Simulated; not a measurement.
# Ba2Ge2Hf2, a composed functional: a self-consistent calculation at fixed positions

Program: an electronic-structure code (development build), plane waves with its own PAW datasets. The cell is a known structure type with other elements put in, at an estimated volume, with no exact symmetry. It was generated, and needn't be a real material.

## Input

Lengths are in Å, energies in eV and positions fractional. Keys for the starting density, mixing and convergence are left out.

```yaml
crystal:
  lattice:
    - [4.80905773, 0.05726635, 0.01983127]
    - [-2.35493426, 3.90928618, -0.14508531]
    - [0.03966255, -0.31216069, 8.63463254]
  atoms:
    - { symbol: Ba, position: [0.986046, 0.998734, 0.998894] }
    - { symbol: Ba, position: [0.998372, 0.998, 0.494408] }
    - { symbol: Ge, position: [0.358598, 0.678669, 0.757558] }
    - { symbol: Ge, position: [0.64057, 0.320983, 0.249391] }
    - { symbol: Hf, position: [0.336881, 0.655836, 0.255597] }
    - { symbol: Hf, position: [0.644391, 0.327158, 0.752201] }
kpoints:
  mp_grid: { grid: [3, 3, 1], shift: [0, 0, 0] }
magnetization:
  spin_polarized: false
scf:
  occupations: { method: fermi_dirac }
hamiltonian:
  pseudopotentials: { kind: paw }
  xc:
    exchange: pbe
    correlation: pbe
    exx: { coeff: 0.311, omega: 0.303 }
basis:
  ecutwfc: 420
```

## Result

The hybrid ran on the mesh above. Its free energy and density were then corrected to a 4×5×2 mesh, by adding the change that a PBE run showed between the two meshes.

- Free energy: -51945.3289 eV per cell, -8657.5548 eV per atom (its zero depends on the PAW datasets)
- Valence electrons: 100
- k-points at the start of the run: 5
- Spin: not polarised

Electrons near each atom are the smooth valence density's integral over a sphere (radii in Å: Ba 1.40, Ge 1.40, Hf 1.40). The spheres may overlap, only waves up to 11 Å⁻¹ are summed, and the values aren't ionic charges.

| Atom | Electrons |
|---|---|
| Ba 1 | 7.46 |
| Ba 2 | 7.45 |
| Ge 3 | 13.18 |
| Ge 4 | 13.17 |
| Hf 5 | 23.94 |
| Hf 6 | 23.95 |

Long-wave Fourier components of the smooth valence density, as its integral over the cell times exp(-iG·r), in electrons:

| h k l | d, Å | Re | Im |
|---|---|---|---|
| 0 0 1 | 8.618 | 0.17 | -0.24 |
| 0 0 2 | 4.309 | -53.3 | 3.53 |
| 1 0 0 | 4.148 | -27.0 | -0.89 |
| 1 -1 0 | 4.056 | -15.8 | 0.31 |
| 0 1 0 | 3.930 | -19.9 | -1.00 |
| 1 0 -1 | 3.780 | 15.2 | 2.82 |
| 1 -1 1 | 3.735 | 15.8 | -0.02 |
| 1 0 1 | 3.696 | -15.3 | -1.19 |
| 0 1 -1 | 3.675 | -13.7 | -2.05 |
| 1 -1 -1 | 3.608 | -15.6 | -0.09 |
| 0 1 1 | 3.484 | 13.4 | 1.22 |
| 1 0 -2 | 3.032 | 37.6 | 2.66 |
| 1 -1 2 | 3.022 | 27.9 | -0.36 |
| 0 1 -2 | 3.011 | 34.4 | 2.08 |

This state isn't known to be the ground state.
